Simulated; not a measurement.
# MgPbLi2, HSE06 with spin-orbit coupling: a self-consistent calculation at fixed positions

Program: an electronic-structure code (development build), plane waves with its own PAW datasets. The cell matches entry 1522014 of the Crystallography Open Database, at 0.977 times its volume per atom.

## Input

Lengths are in Å, energies in eV and positions fractional. Keys for the starting density, mixing and convergence are left out.

```yaml
crystal:
  lattice:
    - [0.0, 3.363693, 3.363693]
    - [3.363693, 0.0, 3.363693]
    - [3.363693, 3.363693, 0.0]
  atoms:
    - { symbol: Mg, position: [0.0, 0.0, 0.0] }
    - { symbol: Pb, position: [0.5, 0.5, 0.5] }
    - { symbol: Li, position: [0.25, 0.25, 0.25] }
    - { symbol: Li, position: [0.75, 0.75, 0.75] }
kpoints:
  mp_grid: { grid: [3, 3, 3], shift: [0, 0, 0] }
magnetization:
  noncollinear: true
  spin_orbit: true
scf:
  occupations: { method: fermi_dirac }
hamiltonian:
  pseudopotentials: { kind: paw_fr }
  xc: hse06
basis:
  ecutwfc: 420
```

## Result

The hybrid ran on the mesh above. Its free energy and density were then corrected to a 5×5×5 mesh, by adding the change that a PBE run showed between the two meshes.

- Free energy: -14255.6181 eV per cell, -3563.9045 eV per atom (its zero depends on the PAW datasets)
- Valence electrons: 30
- k-points at the start of the run: 4
- Spin: spinor wavefunctions, with every site's spin moment under 0.01 μB

Electrons near each atom are the smooth valence density's integral over a sphere (radii in Å: Mg 1.40, Pb 1.40, Li 1.40). The spheres may overlap, only waves up to 11 Å⁻¹ are summed, and the values aren't ionic charges.

| Atom | Electrons |
|---|---|
| Mg 1 | 8.80 |
| Pb 2 | 12.19 |
| Li 3 | 2.74 |
| Li 4 | 2.74 |

Long-wave Fourier components of the smooth valence density, as its integral over the cell times exp(-iG·r), in electrons:

| h k l | d, Å | Re | Im |
|---|---|---|---|
| 0 0 1 | 3.884 | -1.66 | 0.00 |
| 0 1 0 | 3.884 | -1.66 | 0.00 |
| 1 0 0 | 3.884 | -1.66 | 0.00 |
| 1 1 1 | 3.884 | -1.66 | 0.00 |
| 0 1 1 | 3.364 | 11.9 | 0.00 |
| 1 0 1 | 3.364 | 11.9 | 0.00 |
| 1 1 0 | 3.364 | 11.9 | 0.00 |
| 0 1 -1 | 2.378 | 15.1 | 0.00 |
| 1 0 -1 | 2.378 | 15.1 | 0.00 |
| 1 1 2 | 2.378 | 15.1 | 0.00 |
| 1 2 1 | 2.378 | 15.1 | 0.00 |
| 1 -1 0 | 2.378 | 15.1 | 0.00 |
| 2 1 1 | 2.378 | 15.1 | 0.00 |
| 0 1 2 | 2.028 | 1.51 | 0.00 |

This state isn't known to be the ground state.
